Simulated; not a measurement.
# Br6Sn2, r2SCAN: a self-consistent calculation at fixed positions

Program: an electronic-structure code (development build), plane waves with its own PAW datasets. The cell is a known structure type with other elements put in, at an estimated volume. It was generated, and needn't be a real material.

## Input

Lengths are in Å, energies in eV and positions fractional. Keys for the starting density, mixing and convergence are left out.

```yaml
crystal:
  lattice:
    - [3.836347, 5.650821, 0.0]
    - [3.836347, -5.650821, 0.0]
    - [0.0, 0.0, -5.12695]
  atoms:
    - { symbol: Br, position: [0.3079, 0.1179, 0.75] }
    - { symbol: Br, position: [0.6921, 0.8821, 0.25] }
    - { symbol: Br, position: [0.1179, 0.3079, 0.25] }
    - { symbol: Br, position: [0.8821, 0.6921, 0.75] }
    - { symbol: Sn, position: [0.3679, 0.6321, 0.75] }
    - { symbol: Sn, position: [0.6321, 0.3679, 0.25] }
    - { symbol: Br, position: [0.8249, 0.1751, 0.75] }
    - { symbol: Br, position: [0.1751, 0.8249, 0.25] }
kpoints:
  mp_grid: { grid: [3, 3, 4], shift: [0.0, 0.0, 0.0] }
magnetization:
  spin_polarized: false
scf:
  occupations: { method: fermi_dirac }
  lower_state_search: "off"
hamiltonian:
  pseudopotentials: { kind: paw }
  xc: r2scan
basis:
  ecutwfc: 500
```

## Result

- Free energy: -28834.9156 eV per cell, -3604.3645 eV per atom (its zero depends on the PAW datasets)
- Energy extrapolated to zero smearing: -28834.7694 eV per cell
- Valence electrons: 70
- k-points at the start of the run: 12
- Spin: not polarised

Electrons near each atom are the smooth valence density's integral over a sphere (radii in Å: Br 1.40, Sn 1.40). The spheres may overlap, only waves up to 11 Å⁻¹ are summed, and the values aren't ionic charges.

| Atom | Electrons |
|---|---|
| Br 1 | 5.97 |
| Br 2 | 5.97 |
| Br 3 | 5.97 |
| Br 4 | 5.97 |
| Sn 5 | 11.75 |
| Sn 6 | 11.75 |
| Br 7 | 5.95 |
| Br 8 | 5.95 |

Long-wave Fourier components of the smooth valence density, as its integral over the cell times exp(-iG·r), in electrons:

| h k l | d, Å | Re | Im |
|---|---|---|---|
| 1 0 0 | 6.348 | -6.34 | 0.00 |
| 0 1 0 | 6.348 | -6.34 | 0.00 |
| 1 -1 0 | 5.651 | -0.44 | 0.00 |
| 0 1 1 | 3.989 | -8.89 | 0.00 |
| 0 1 -1 | 3.989 | 8.89 | 0.00 |
| 1 0 1 | 3.989 | 8.89 | 0.00 |
| 1 0 -1 | 3.989 | -8.89 | 0.00 |
| 1 1 0 | 3.836 | 12.6 | 0.00 |
| 1 -1 1 | 3.797 | -10.3 | 0.00 |
| 1 -1 -1 | 3.797 | 10.3 | 0.00 |
| 2 -1 0 | 3.382 | 6.53 | 0.00 |
| 1 -2 0 | 3.382 | 6.53 | 0.00 |
| 2 0 0 | 3.174 | -9.35 | 0.00 |
| 0 2 0 | 3.174 | -9.35 | 0.00 |

This state isn't known to be the ground state.
